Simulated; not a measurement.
# Sb4Tm2, r2SCAN: a self-consistent calculation at fixed positions

Program: an electronic-structure code (development build), plane waves with its own PAW datasets. The cell is a known structure type with other elements put in, then strained and with its atoms displaced. It was generated, and needn't be a real material.

## Input

Lengths are in Å, energies in eV and positions fractional. Keys for the starting density, mixing and convergence are left out.

```yaml
crystal:
  lattice:
    - [-0.036781, 4.61532, 0.087852]
    - [4.462601, -0.036781, -0.064982]
    - [2.322297, 2.141385, -7.604627]
  atoms:
    - { symbol: Sb, position: [0.419128, 0.419251, 0.177872] }
    - { symbol: Sb, position: [0.154845, 0.660515, 0.675614] }
    - { symbol: Sb, position: [0.338013, 0.843341, 0.324625] }
    - { symbol: Sb, position: [0.597097, 0.587367, 0.818304] }
    - { symbol: Tm, position: [0.998018, 0.002004, 0.995853] }
    - { symbol: Tm, position: [0.75201, 0.259268, 0.494909] }
kpoints:
  mp_grid: { grid: [4, 4, 3], shift: [0.5, 0.0, 0.0] }
magnetization:
  spin_polarized: false
scf:
  occupations: { method: methfessel_paxton, width: 0.235 }
  lower_state_search: standard
hamiltonian:
  pseudopotentials: { kind: paw }
  xc: r2scan
basis:
  ecutwfc: 500
```

## Result

- Free energy: -51839.0720 eV per cell, -8639.8453 eV per atom (its zero depends on the PAW datasets)
- Energy extrapolated to zero smearing: -51839.0625 eV per cell
- Valence electrons: 106
- k-points at the start of the run: 24
- Spin: not polarised

Electrons near each atom are the smooth valence density's integral over a sphere (radii in Å: Sb 1.40, Tm 1.40). The spheres may overlap, only waves up to 11 Å⁻¹ are summed, and the values aren't ionic charges.

| Atom | Electrons |
|---|---|
| Sb 1 | 13.50 |
| Sb 2 | 13.47 |
| Sb 3 | 13.51 |
| Sb 4 | 13.45 |
| Tm 5 | 20.84 |
| Tm 6 | 20.85 |

Long-wave Fourier components of the smooth valence density, as its integral over the cell times exp(-iG·r), in electrons:

| h k l | d, Å | Re | Im |
|---|---|---|---|
| 0 0 1 | 7.609 | -0.66 | 0.05 |
| 1 0 0 | 4.462 | 0.06 | 0.82 |
| 1 0 1 | 4.368 | -0.50 | 2.41 |
| 0 1 1 | 4.314 | 0.20 | -0.51 |
| 0 1 0 | 4.248 | -1.74 | 0.53 |
| 0 0 2 | 3.805 | 9.52 | 1.77 |
| 1 0 -1 | 3.479 | 18.7 | -19.5 |
| 0 1 2 | 3.398 | 20.0 | -17.3 |
| 1 0 2 | 3.350 | 18.3 | 18.8 |
| 0 1 -1 | 3.304 | 19.7 | 17.8 |
| 1 -1 0 | 3.231 | 0.01 | -1.57 |
| 1 1 1 | 3.182 | -0.02 | -0.24 |
| 1 -1 -1 | 3.026 | 47.0 | 0.19 |
| 1 1 0 | 2.942 | 46.4 | -1.62 |

This state isn't known to be the ground state.
